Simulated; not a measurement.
# LiCe2O6Br, PBE: a self-consistent calculation at fixed positions

Program: an electronic-structure code (development build), plane waves with its own PAW datasets. The cell is a known structure type with other elements put in, at an estimated volume. It was generated, and needn't be a real material.

## Input

Lengths are in Å, energies in eV and positions fractional. Keys for the starting density, mixing and convergence are left out.

```yaml
crystal:
  lattice:
    - [5.59839237, 0.0, 0.0]
    - [-2.79919569, 4.84835335, 0.0]
    - [0.0, 0.0, 7.8560238]
  atoms:
    - { symbol: Li, position: [0.0, 0.0, 0.0], spin: 0.0 }
    - { symbol: Ce, position: [0.3333, 0.6667, 0.0], spin: 1.0 }
    - { symbol: Ce, position: [0.6667, 0.3333, 0.0], spin: -1.0 }
    - { symbol: O, position: [0.0, 0.63615, 0.1334], spin: 0.0 }
    - { symbol: O, position: [0.36385, 0.36385, 0.1334], spin: 0.0 }
    - { symbol: O, position: [0.63615, 0.0, 0.1334], spin: 0.0 }
    - { symbol: O, position: [0.36385, 0.0, 0.8666], spin: 0.0 }
    - { symbol: O, position: [0.63615, 0.63615, 0.8666], spin: 0.0 }
    - { symbol: O, position: [0.0, 0.36385, 0.8666], spin: 0.0 }
    - { symbol: Br, position: [0.0, 0.0, 0.5], spin: 0.0 }
kpoints:
  mp_grid: { grid: [4, 4, 3], shift: [0.0, 0.0, 0.5] }
magnetization:
  spin_polarized: true
scf:
  occupations: { method: fermi_dirac }
hamiltonian:
  pseudopotentials: { kind: paw }
  xc: pbe
basis:
  ecutwfc: 420
```

## Result

- Free energy: -19543.4231 eV per cell, -1954.3423 eV per atom (its zero depends on the PAW datasets)
- Energy extrapolated to zero smearing: -19543.2434 eV per cell
- Valence electrons: 70
- k-points at the start of the run: 17
- Spin: collinear
- Total spin moment of the cell: about -3.4 μB

Electrons near each atom are the smooth valence density's integral over a sphere (radii in Å: Li 1.40, Ce 1.40, O 0.95, Br 1.40). The spheres may overlap, only waves up to 11 Å⁻¹ are summed, and the values aren't ionic charges. The spin moments are the program's own, from other spheres that don't overlap.

| Atom | Electrons | Spin moment, μB |
|---|---|---|
| Li 1 | 2.74 | 0.00 |
| Ce 2 | 10.31 | -0.17 |
| Ce 3 | 10.31 | -0.17 |
| O 4 | 5.65 | -0.31 |
| O 5 | 5.65 | -0.31 |
| O 6 | 5.65 | -0.31 |
| O 7 | 5.65 | -0.31 |
| O 8 | 5.65 | -0.31 |
| O 9 | 5.65 | -0.31 |
| Br 10 | 5.67 | -0.93 |

Long-wave Fourier components of the smooth valence density, as its integral over the cell times exp(-iG·r), in electrons:

| h k l | d, Å | Re | Im |
|---|---|---|---|
| 0 0 1 | 7.856 | 40.0 | 0.00 |
| 0 1 0 | 4.848 | -4.19 | 0.00 |
| 1 0 0 | 4.848 | -4.19 | 0.00 |
| 1 -1 0 | 4.848 | -4.20 | 0.00 |
| 0 1 1 | 4.126 | -11.2 | 0.00 |
| 0 1 -1 | 4.126 | -11.2 | 0.00 |
| 1 0 1 | 4.126 | -11.2 | 0.00 |
| 1 0 -1 | 4.126 | -11.2 | 0.00 |
| 1 -1 1 | 4.126 | -11.3 | 0.00 |
| 1 -1 -1 | 4.126 | -11.3 | 0.00 |
| 0 0 2 | 3.928 | 16.3 | 0.00 |
| 0 1 2 | 3.052 | 0.19 | 0.00 |
| 0 1 -2 | 3.052 | 0.19 | 0.00 |
| 1 0 2 | 3.052 | 0.19 | 0.00 |

This state isn't known to be the ground state. An open f shell has many self-consistent states, and a run often ends in a higher one.
